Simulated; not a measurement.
# Te4Pr2Se2, PBE +U: a self-consistent calculation at fixed positions

Program: an electronic-structure code (development build), plane waves with its own PAW datasets. The cell matches entry 1537057 of the Crystallography Open Database, at 0.977 times its volume per atom.

## Input

Lengths are in Å, energies in eV and positions fractional. Keys for the starting density, mixing and convergence are left out.

```yaml
crystal:
  lattice:
    - [2.11421464, 12.43422174, 0.0]
    - [2.11421464, -12.43422174, 0.0]
    - [0.0, 0.0, -4.22743692]
  atoms:
    - { symbol: Te, position: [0.57264, 0.42736, 0.75] }
    - { symbol: Te, position: [0.42736, 0.57264, 0.25] }
    - { symbol: Te, position: [0.92749, 0.07251, 0.75] }
    - { symbol: Te, position: [0.07251, 0.92749, 0.25] }
    - { symbol: Pr, position: [0.1772, 0.8228, 0.75], spin: 2.0 }
    - { symbol: Pr, position: [0.8228, 0.1772, 0.25], spin: 2.0 }
    - { symbol: Se, position: [0.29636, 0.70364, 0.75] }
    - { symbol: Se, position: [0.70364, 0.29636, 0.25] }
kpoints:
  mp_grid: { grid: [4, 4, 4], shift: [0.0, 0.0, 0.0] }
magnetization:
  spin_polarized: true
scf:
  occupations: { method: gaussian, width: 0.0675 }
hamiltonian:
  pseudopotentials: { kind: paw }
  xc: pbe
  hubbard:
    projectors: all-electron-ortho-atomic
    sites: [{ species: Pr, l: f, u_eff: 4.69 }]
basis:
  ecutwfc: 420
```

## Result

- Free energy: -52735.0485 eV per cell, -6591.8811 eV per atom (its zero depends on the PAW datasets)
- Energy extrapolated to zero smearing: -52735.0485 eV per cell
- Valence electrons: 122
- k-points at the start of the run: 36 (the crystal's symmetry wasn't imposed)
- Spin: collinear
- Total spin moment of the cell: about 4.0 μB

Electrons near each atom are the smooth valence density's integral over a sphere (radii in Å: Te 1.40, Pr 1.40, Se 1.40). The spheres may overlap, only waves up to 11 Å⁻¹ are summed, and the values aren't ionic charges. The spin moments are the program's own, from other spheres that don't overlap.

| Atom | Electrons | Spin moment, μB |
|---|---|---|
| Te 1 | 14.11 | -0.01 |
| Te 2 | 14.11 | -0.01 |
| Te 3 | 14.11 | -0.01 |
| Te 4 | 14.11 | -0.01 |
| Pr 5 | 10.33 | 1.99 |
| Pr 6 | 10.33 | 1.99 |
| Se 7 | 15.14 | -0.03 |
| Se 8 | 15.14 | -0.03 |

Long-wave Fourier components of the smooth valence density, as its integral over the cell times exp(-iG·r), in electrons:

| h k l | d, Å | Re | Im |
|---|---|---|---|
| 1 -1 0 | 12.434 | -3.25 | 0.00 |
| 2 -2 0 | 6.217 | -7.65 | 0.00 |
| 0 1 0 | 4.169 | -0.42 | 0.00 |
| 1 0 0 | 4.169 | -0.41 | 0.00 |
| 3 -3 0 | 4.145 | -23.8 | 0.00 |
| 1 -1 1 | 4.002 | -1.83 | 0.00 |
| 1 -1 -1 | 4.002 | 1.83 | 0.00 |
| 1 -2 0 | 3.767 | 4.86 | 0.00 |
| 2 -1 0 | 3.767 | 4.86 | 0.00 |
| 2 -2 1 | 3.496 | 9.01 | 0.00 |
| 2 -2 -1 | 3.496 | -9.01 | 0.00 |
| 3 -2 0 | 3.222 | -13.5 | 0.00 |
| 2 -3 0 | 3.222 | -13.5 | 0.00 |
| 4 -4 0 | 3.109 | -58.7 | 0.00 |

This state isn't known to be the ground state. An open f shell has many self-consistent states, and a run often ends in a higher one.
